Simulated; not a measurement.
# Co4Sb4Se4, PBE with spin-orbit coupling: a self-consistent calculation at fixed positions

Program: an electronic-structure code (development build), plane waves with its own PAW datasets. The cell is a known structure type with other elements put in, then strained and with its atoms displaced. It was generated, and needn't be a real material.

## Input

Lengths are in Å, energies in eV and positions fractional. Keys for the starting density, mixing and convergence are left out.

```yaml
crystal:
  lattice:
    - [6.08188, 0.023, -0.033415]
    - [0.023, 6.215221, -0.065159]
    - [-0.033415, -0.065159, 5.950589]
  atoms:
    - { symbol: Co, position: [0.039547, 0.275639, 0.984531] }
    - { symbol: Co, position: [0.98592, 0.687036, 0.515507] }
    - { symbol: Co, position: [0.512292, 0.301417, 0.513669] }
    - { symbol: Co, position: [0.514142, 0.747537, 0.013582] }
    - { symbol: Sb, position: [0.320492, 0.626704, 0.320661] }
    - { symbol: Sb, position: [0.596085, 0.368933, 0.915731] }
    - { symbol: Sb, position: [0.136034, 0.605429, 0.845565] }
    - { symbol: Sb, position: [0.808131, 0.364371, 0.320408] }
    - { symbol: Se, position: [0.603967, 0.878553, 0.638717] }
    - { symbol: Se, position: [0.397912, 0.134996, 0.098552] }
    - { symbol: Se, position: [0.892627, 0.891192, 0.106075] }
    - { symbol: Se, position: [0.159835, 0.119039, 0.637073] }
kpoints:
  mp_grid: { grid: [3, 3, 3], shift: [0.5, 0.0, 0.5] }
magnetization:
  noncollinear: true
  spin_orbit: true
scf:
  occupations: { method: fermi_dirac }
hamiltonian:
  pseudopotentials: { kind: paw_fr }
  xc: pbe
basis:
  ecutwfc: 420
```

## Result

- Free energy: -68326.9428 eV per cell, -5693.9119 eV per atom (its zero depends on the PAW datasets)
- Energy extrapolated to zero smearing: -68326.8518 eV per cell
- Valence electrons: 192
- k-points at the start of the run: 14
- Spin: spinor wavefunctions, with every site's spin moment under 0.01 μB

Electrons near each atom are the smooth valence density's integral over a sphere (radii in Å: Co 1.39, Sb 1.40, Se 1.40). The spheres may overlap, only waves up to 11 Å⁻¹ are summed, and the values aren't ionic charges.

| Atom | Electrons |
|---|---|
| Co 1 | 16.98 |
| Co 2 | 16.94 |
| Co 3 | 16.99 |
| Co 4 | 17.01 |
| Sb 5 | 13.27 |
| Sb 6 | 13.56 |
| Sb 7 | 13.41 |
| Sb 8 | 13.40 |
| Se 9 | 14.91 |
| Se 10 | 15.35 |
| Se 11 | 14.94 |
| Se 12 | 14.95 |

Long-wave Fourier components of the smooth valence density, as its integral over the cell times exp(-iG·r), in electrons:

| h k l | d, Å | Re | Im |
|---|---|---|---|
| 0 1 0 | 6.214 | -8.69 | -3.73 |
| 1 0 0 | 6.082 | -7.41 | -4.85 |
| 0 0 1 | 5.949 | 11.5 | 1.69 |
| 1 1 0 | 4.362 | -6.96 | 6.94 |
| 0 1 -1 | 4.344 | 5.41 | -8.60 |
| 1 -1 0 | 4.331 | 0.62 | -4.77 |
| 1 0 -1 | 4.276 | -9.27 | -4.07 |
| 0 1 1 | 4.252 | 5.10 | 0.77 |
| 1 0 1 | 4.230 | 4.84 | 0.09 |
| 1 1 -1 | 3.557 | -3.80 | -6.51 |
| 1 -1 1 | 3.513 | 4.18 | 32.1 |
| 1 -1 -1 | 3.490 | 9.50 | 23.0 |
| 1 1 1 | 3.480 | 0.20 | -35.0 |
| 0 2 0 | 3.107 | -42.0 | 2.36 |

This state isn't known to be the ground state.
